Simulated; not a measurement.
# As2K4Be, r2SCAN: a self-consistent calculation at fixed positions

Program: an electronic-structure code (development build), plane waves with its own PAW datasets. The cell is a known structure type with other elements put in, at an estimated volume. It was generated, and needn't be a real material.

## Input

Lengths are in Å, energies in eV and positions fractional. Keys for the starting density, mixing and convergence are left out.

```yaml
crystal:
  lattice:
    - [5.747521, 0.0, 0.0]
    - [-2.873761, 4.977499, 0.0]
    - [0.0, -3.31833, 8.616479]
  atoms:
    - { symbol: As, position: [0.07885, 0.1577, 0.23655] }
    - { symbol: As, position: [0.92115, 0.8423, 0.76345] }
    - { symbol: K, position: [0.37662, 0.75324, 0.12986] }
    - { symbol: K, position: [0.62338, 0.24676, 0.87014] }
    - { symbol: K, position: [0.20862, 0.41724, 0.62586] }
    - { symbol: K, position: [0.79138, 0.58276, 0.37414] }
    - { symbol: Be, position: [0.0, 0.0, 0.0] }
kpoints:
  mp_grid: { grid: [4, 4, 2], shift: [0.0, 0.5, 0.0] }
magnetization:
  spin_polarized: false
scf:
  occupations: { method: fermi_dirac }
  lower_state_search: "off"
hamiltonian:
  pseudopotentials: { kind: paw }
  xc: r2scan
basis:
  ecutwfc: 500
```

## Result

- Free energy: -15996.3175 eV per cell, -2285.1882 eV per atom (its zero depends on the PAW datasets)
- Energy extrapolated to zero smearing: -15996.3173 eV per cell
- Valence electrons: 68
- k-points at the start of the run: 12
- Spin: not polarised

Electrons near each atom are the smooth valence density's integral over a sphere (radii in Å: As 1.40, K 1.40, Be 1.31). The spheres may overlap, only waves up to 11 Å⁻¹ are summed, and the values aren't ionic charges.

| Atom | Electrons |
|---|---|
| As 1 | 14.14 |
| As 2 | 14.14 |
| K 3 | 7.82 |
| K 4 | 7.82 |
| K 5 | 7.82 |
| K 6 | 7.82 |
| Be 7 | 2.14 |

Long-wave Fourier components of the smooth valence density, as its integral over the cell times exp(-iG·r), in electrons:

| h k l | d, Å | Re | Im |
|---|---|---|---|
| 0 0 1 | 8.617 | 3.88 | 0.00 |
| 0 1 -1 | 4.888 | 17.9 | 0.00 |
| 1 0 0 | 4.888 | 17.9 | 0.00 |
| 1 -1 0 | 4.888 | 17.9 | 0.00 |
| 1 -1 1 | 4.645 | 3.75 | 0.00 |
| 0 1 0 | 4.645 | 3.75 | 0.00 |
| 1 0 -1 | 4.645 | 3.75 | 0.00 |
| 0 0 2 | 4.308 | -24.5 | 0.00 |
| 0 1 -2 | 3.943 | -14.7 | 0.00 |
| 1 0 1 | 3.943 | -14.7 | 0.00 |
| 1 -1 -1 | 3.943 | -14.7 | 0.00 |
| 1 -1 2 | 3.586 | 2.81 | 0.00 |
| 0 1 1 | 3.586 | 2.81 | 0.00 |
| 1 0 -2 | 3.586 | 2.81 | 0.00 |

This state isn't known to be the ground state.
